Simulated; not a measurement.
# BNi7Nd5, a composed functional: a self-consistent calculation at fixed positions

Program: an electronic-structure code (development build), plane waves with its own PAW datasets. The system is an isolated atom, molecule or cluster in a periodic box.

## Input

Lengths are in Å, energies in eV and positions fractional. Keys for the starting density, mixing and convergence are left out.

```yaml
crystal:
  lattice:
    - [14.408002, 0.0, 0.0]
    - [0.0, 14.408002, 0.0]
    - [0.0, 0.0, 14.408002]
  atoms:
    - { symbol: B, position: [0.5, 0.5, 0.5] }
    - { symbol: Ni, position: [0.415702038, 0.451311034, 0.397877911] }
    - { symbol: Nd, position: [0.500016863, 0.305273343, 0.5] }
    - { symbol: Ni, position: [0.584331688, 0.451311034, 0.602122089] }
    - { symbol: Ni, position: [0.415702038, 0.451311034, 0.602122089] }
    - { symbol: Ni, position: [0.584331688, 0.451311034, 0.397877911] }
    - { symbol: Nd, position: [0.500016863, 0.305273343, 0.732095658] }
    - { symbol: Nd, position: [0.331387213, 0.597348725, 0.5] }
    - { symbol: Nd, position: [0.668646513, 0.597348725, 0.5] }
    - { symbol: Ni, position: [0.500016863, 0.597348725, 0.397877911] }
    - { symbol: Nd, position: [0.331387213, 0.597348725, 0.267904342] }
    - { symbol: Ni, position: [0.5, 0.5, 0.267904342] }
    - { symbol: Ni, position: [0.500016863, 0.597348725, 0.602122089] }
kpoints:
  mp_grid: { grid: [1, 1, 1], shift: [0.0, 0.0, 0.0] }
magnetization:
  spin_polarized: false
scf:
  occupations: { method: fermi_dirac }
  lower_state_search: "off"
hamiltonian:
  pseudopotentials: { kind: paw }
  xc:
    exchange: { pbe: { weight: 1.0, kappa: 0.841, mu: 0.2408 } }
    correlation: pbe
basis:
  ecutwfc: 420
```

## Result

- Free energy: -77849.2792 eV per cell, -5988.4061 eV per atom (its zero depends on the PAW datasets)
- Energy extrapolated to zero smearing: -77847.2874 eV per cell
- Valence electrons: 199
- k-points at the start of the run: 1
- Spin: not polarised

Electrons near each atom are the smooth valence density's integral over a sphere (radii in Å: B 1.15, Ni 1.38, Nd 1.40). The spheres may overlap, only waves up to 11 Å⁻¹ are summed, and the values aren't ionic charges.

| Atom | Electrons |
|---|---|
| B 1 | 3.17 |
| Ni 2 | 17.75 |
| Nd 3 | 11.58 |
| Ni 4 | 17.63 |
| Ni 5 | 17.63 |
| Ni 6 | 17.70 |
| Nd 7 | 11.50 |
| Nd 8 | 11.58 |
| Nd 9 | 11.56 |
| Ni 10 | 17.75 |
| Nd 11 | 11.54 |
| Ni 12 | 17.44 |
| Ni 13 | 17.56 |

Long-wave Fourier components of the smooth valence density, as its integral over the cell times exp(-iG·r), in electrons:

| h k l | d, Å | Re | Im |
|---|---|---|---|
| 0 0 1 | 14.408 | -134 | -17.7 |
| 0 1 0 | 14.408 | -160 | -3.28 |
| 1 0 0 | 14.408 | -164 | -11.6 |
| 0 1 1 | 10.188 | 128 | 22.4 |
| 0 1 -1 | 10.188 | 89.4 | -24.7 |
| 1 0 1 | 10.188 | 98.1 | 12.4 |
| 1 0 -1 | 10.188 | 120 | -9.52 |
| 1 1 0 | 10.188 | 138 | 20.2 |
| 1 -1 0 | 10.188 | 125 | -1.94 |
| 1 1 1 | 8.319 | -95.4 | -29.1 |
| 1 1 -1 | 8.319 | -83.0 | 19.0 |
| 1 -1 1 | 8.319 | -63.9 | -9.03 |
| 1 -1 -1 | 8.319 | -111 | 14.7 |
| 0 0 2 | 7.204 | 27.5 | 3.74 |

This state isn't known to be the ground state.
